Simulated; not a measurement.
# Sn2Pd4Sc2, PBE +U: a self-consistent calculation at fixed positions

Program: an electronic-structure code (development build), plane waves with its own PAW datasets. The cell is strained, with displaced atoms. It was generated, and needn't be a real material.

## Input

Lengths are in Å, energies in eV and positions fractional. Keys for the starting density, mixing and convergence are left out.

```yaml
crystal:
  lattice:
    - [-3.260951, 0.001729, 3.327176]
    - [3.198902, -0.006747, 3.265127]
    - [-0.008476, 6.563606, -0.005018]
  atoms:
    - { symbol: Sn, position: [0.943078, 0.035295, 0.572577] }
    - { symbol: Sn, position: [0.543759, 0.531966, 0.017736] }
    - { symbol: Pd, position: [0.037207, 0.455285, 0.259583] }
    - { symbol: Pd, position: [0.570806, 0.964053, 0.749963] }
    - { symbol: Pd, position: [0.02878, 0.52218, 0.769602] }
    - { symbol: Pd, position: [0.550604, 0.003674, 0.265435] }
    - { symbol: Sc, position: [0.02858, 0.004129, 0.007713] }
    - { symbol: Sc, position: [0.532052, 0.5126, 0.487917] }
kpoints:
  mp_grid: { grid: [4, 4, 3], shift: [0.5, 0.0, 0.0] }
magnetization:
  spin_polarized: false
scf:
  occupations: { method: fermi_dirac }
  lower_state_search: "off"
hamiltonian:
  pseudopotentials: { kind: paw }
  xc: pbe
  hubbard:
    projectors: all-electron-ortho-atomic
    sites: [{ species: Pd, l: d, u_eff: 0.94 }]
basis:
  ecutwfc: 420
```

## Result

- Free energy: -44214.1103 eV per cell, -5526.7638 eV per atom (its zero depends on the PAW datasets)
- Energy extrapolated to zero smearing: -44214.0409 eV per cell
- Valence electrons: 122
- k-points at the start of the run: 24
- Spin: not polarised

Electrons near each atom are the smooth valence density's integral over a sphere (radii in Å: Sn 1.40, Pd 1.40, Sc 1.40). The spheres may overlap, only waves up to 11 Å⁻¹ are summed, and the values aren't ionic charges.

| Atom | Electrons |
|---|---|
| Sn 1 | 12.88 |
| Sn 2 | 12.40 |
| Pd 3 | 17.38 |
| Pd 4 | 17.85 |
| Pd 5 | 17.50 |
| Pd 6 | 17.43 |
| Sc 7 | 9.67 |
| Sc 8 | 9.66 |

Eigenvalues of the Hubbard occupation matrices (for one spin):

- Pd 3 4d: 0.93 0.94 0.94 0.94 0.95
- Pd 4 4d: 0.93 0.93 0.94 0.96 0.96
- Pd 5 4d: 0.93 0.93 0.94 0.95 0.96
- Pd 6 4d: 0.93 0.93 0.94 0.95 0.95

Long-wave Fourier components of the smooth valence density, as the integral over the cell of the density times exp(-iG·r), in electrons:

| h k l | d, Å | Re | Im |
|---|---|---|---|
| 0 0 1 | 6.564 | 0.62 | 2.81 |
| 1 0 0 | 4.658 | 1.33 | 11.9 |
| 0 1 0 | 4.570 | 0.32 | 1.15 |
| 1 0 1 | 3.800 | -4.14 | 2.13 |
| 1 0 -1 | 3.797 | 2.91 | -9.72 |
| 0 1 -1 | 3.756 | 2.61 | -1.29 |
| 0 1 1 | 3.745 | -13.0 | 8.30 |
| 1 1 0 | 3.296 | -18.7 | 4.16 |
| 0 0 2 | 3.282 | -21.9 | -1.56 |
| 1 -1 0 | 3.229 | -15.4 | 20.2 |
| 1 1 -1 | 2.947 | 4.45 | -6.20 |
| 1 1 1 | 2.943 | -3.43 | -1.90 |
| 1 -1 1 | 2.901 | 1.41 | -3.41 |
| 1 -1 -1 | 2.895 | 2.92 | -7.05 |

This state isn't known to be the ground state.
